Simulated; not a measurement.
# UO2, r2SCAN: a self-consistent calculation at fixed positions

Program: an electronic-structure code (development build), plane waves with its own PAW datasets. The cell is a known structure type with other elements put in, at an estimated volume. It was generated, and needn't be a real material.

## Input

Lengths are in Å, energies in eV and positions fractional. Keys for the starting density, mixing and convergence are left out.

```yaml
crystal:
  lattice:
    - [0.0, 2.76086701, 2.76086701]
    - [2.76086701, 0.0, 2.76086701]
    - [2.76086701, 2.76086701, 0.0]
  atoms:
    - { symbol: U, position: [0.0, 0.0, 0.0], spin: 2.0 }
    - { symbol: O, position: [0.25, 0.25, 0.25] }
    - { symbol: O, position: [0.75, 0.75, 0.75] }
kpoints:
  mp_grid: { grid: [6, 6, 6], shift: [0.0, 0.0, 0.0] }
magnetization:
  spin_polarized: true
scf:
  occupations: { method: fermi_dirac, width: 0.0676 }
hamiltonian:
  pseudopotentials: { kind: paw }
  xc: r2scan
basis:
  ecutwfc: 500
```

## Result

- Free energy: -15241.9978 eV per cell, -5080.6659 eV per atom (its zero depends on the PAW datasets)
- Energy extrapolated to zero smearing: -15241.9836 eV per cell
- Valence electrons: 26
- k-points at the start of the run: 112 (the crystal's symmetry wasn't imposed)
- Spin: collinear
- Total spin moment of the cell: about 2.0 μB

Electrons near each atom are the smooth valence density's integral over a sphere (radii in Å: U 1.40, O 0.95). The spheres may overlap, only waves up to 11 Å⁻¹ are summed, and the values aren't ionic charges. The spin moments are the program's own, from other spheres that don't overlap.

| Atom | Electrons | Spin moment, μB |
|---|---|---|
| U 1 | 10.85 | 1.76 |
| O 2 | 5.75 | -0.04 |
| O 3 | 5.75 | -0.04 |

Long-wave Fourier components of the smooth valence density, as the integral over the cell of the density times exp(-iG·r), in electrons:

| h k l | d, Å | Re | Im |
|---|---|---|---|
| 0 0 1 | 3.188 | 6.07 | 0.00 |
| 0 1 0 | 3.188 | 6.07 | 0.00 |
| 1 0 0 | 3.188 | 6.07 | 0.00 |
| 1 1 1 | 3.188 | 6.07 | 0.00 |
| 0 1 1 | 2.761 | -3.83 | 0.00 |
| 1 0 1 | 2.761 | -3.83 | 0.00 |
| 1 1 0 | 2.761 | -3.91 | 0.00 |
| 1 2 1 | 1.952 | 7.78 | 0.00 |
| 2 1 1 | 1.952 | 7.79 | 0.00 |
| 0 1 -1 | 1.952 | 7.79 | 0.00 |
| 1 0 -1 | 1.952 | 7.78 | 0.00 |
| 1 1 2 | 1.952 | 7.79 | 0.00 |
| 1 -1 0 | 1.952 | 7.79 | 0.00 |
| 1 1 -1 | 1.665 | 0.80 | 0.00 |

This state isn't known to be the ground state. An open f shell has many self-consistent states, and a run often ends in a higher one.
